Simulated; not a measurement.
# Ru3Zr3Si3, r2SCAN: a self-consistent calculation at fixed positions

Program: an electronic-structure code (development build), plane waves with its own PAW datasets. The cell is strained, with displaced atoms. It was generated, and needn't be a real material.

## Input

Lengths are in Å, energies in eV and positions fractional. Keys for the starting density, mixing and convergence are left out.

```yaml
crystal:
  lattice:
    - [3.227094, 5.856863, -0.145043]
    - [-3.289006, 5.892608, -0.140432]
    - [-0.002533, -0.090542, 3.766772]
  atoms:
    - { symbol: Ru, position: [0.27266, 0.71774, 0.008926] }
    - { symbol: Ru, position: [0.770876, 0.973143, 0.021387] }
    - { symbol: Ru, position: [0.978806, 0.273749, 0.036739] }
    - { symbol: Zr, position: [0.614723, 0.403018, 0.53323] }
    - { symbol: Zr, position: [0.394576, 0.003073, 0.472305] }
    - { symbol: Zr, position: [0.976232, 0.595964, 0.522202] }
    - { symbol: Si, position: [0.974677, 0.018973, 0.508641] }
    - { symbol: Si, position: [0.297842, 0.310163, 0.952107] }
    - { symbol: Si, position: [0.653177, 0.692043, 0.081756] }
kpoints:
  mp_grid: { grid: [3, 3, 5], shift: [0.5, 0.0, 0.5] }
magnetization:
  spin_polarized: false
scf:
  occupations: { method: methfessel_paxton, width: 0.0203 }
  lower_state_search: "off"
hamiltonian:
  pseudopotentials: { kind: paw }
  xc: r2scan
basis:
  ecutwfc: 500
```

## Result

- Free energy: -32179.9308 eV per cell, -3575.5479 eV per atom (its zero depends on the PAW datasets)
- Energy extrapolated to zero smearing: -32179.9308 eV per cell
- Valence electrons: 96
- k-points at the start of the run: 23
- Spin: not polarised

Electrons near each atom are the smooth valence density's integral over a sphere (radii in Å: Ru 1.40, Zr 1.40, Si 1.40). The spheres may overlap, only waves up to 11 Å⁻¹ are summed, and the values aren't ionic charges.

| Atom | Electrons |
|---|---|
| Ru 1 | 15.21 |
| Ru 2 | 15.40 |
| Ru 3 | 15.52 |
| Zr 4 | 10.14 |
| Zr 5 | 10.25 |
| Zr 6 | 10.22 |
| Si 7 | 3.95 |
| Si 8 | 3.87 |
| Si 9 | 4.14 |

Long-wave Fourier components of the smooth valence density, as its integral over the cell times exp(-iG·r), in electrons:

| h k l | d, Å | Re | Im |
|---|---|---|---|
| 1 1 0 | 5.869 | 5.23 | -2.31 |
| 0 1 0 | 5.723 | 3.30 | 1.67 |
| 1 0 0 | 5.671 | 8.54 | 3.77 |
| 0 0 1 | 3.764 | 13.7 | -3.86 |
| 1 2 0 | 3.371 | -19.4 | 9.91 |
| 2 1 0 | 3.339 | -15.2 | -5.66 |
| 1 -1 0 | 3.258 | -13.8 | 9.59 |
| 1 1 -1 | 3.240 | 14.1 | 1.24 |
| 0 1 -1 | 3.177 | 8.49 | 5.66 |
| 1 0 -1 | 3.172 | 10.4 | 0.92 |
| 0 1 1 | 3.113 | 7.90 | -1.61 |
| 1 1 1 | 3.101 | 8.47 | 3.24 |
| 1 0 1 | 3.100 | 11.0 | -1.67 |
| 2 2 0 | 2.935 | 2.12 | 0.49 |

This state isn't known to be the ground state.
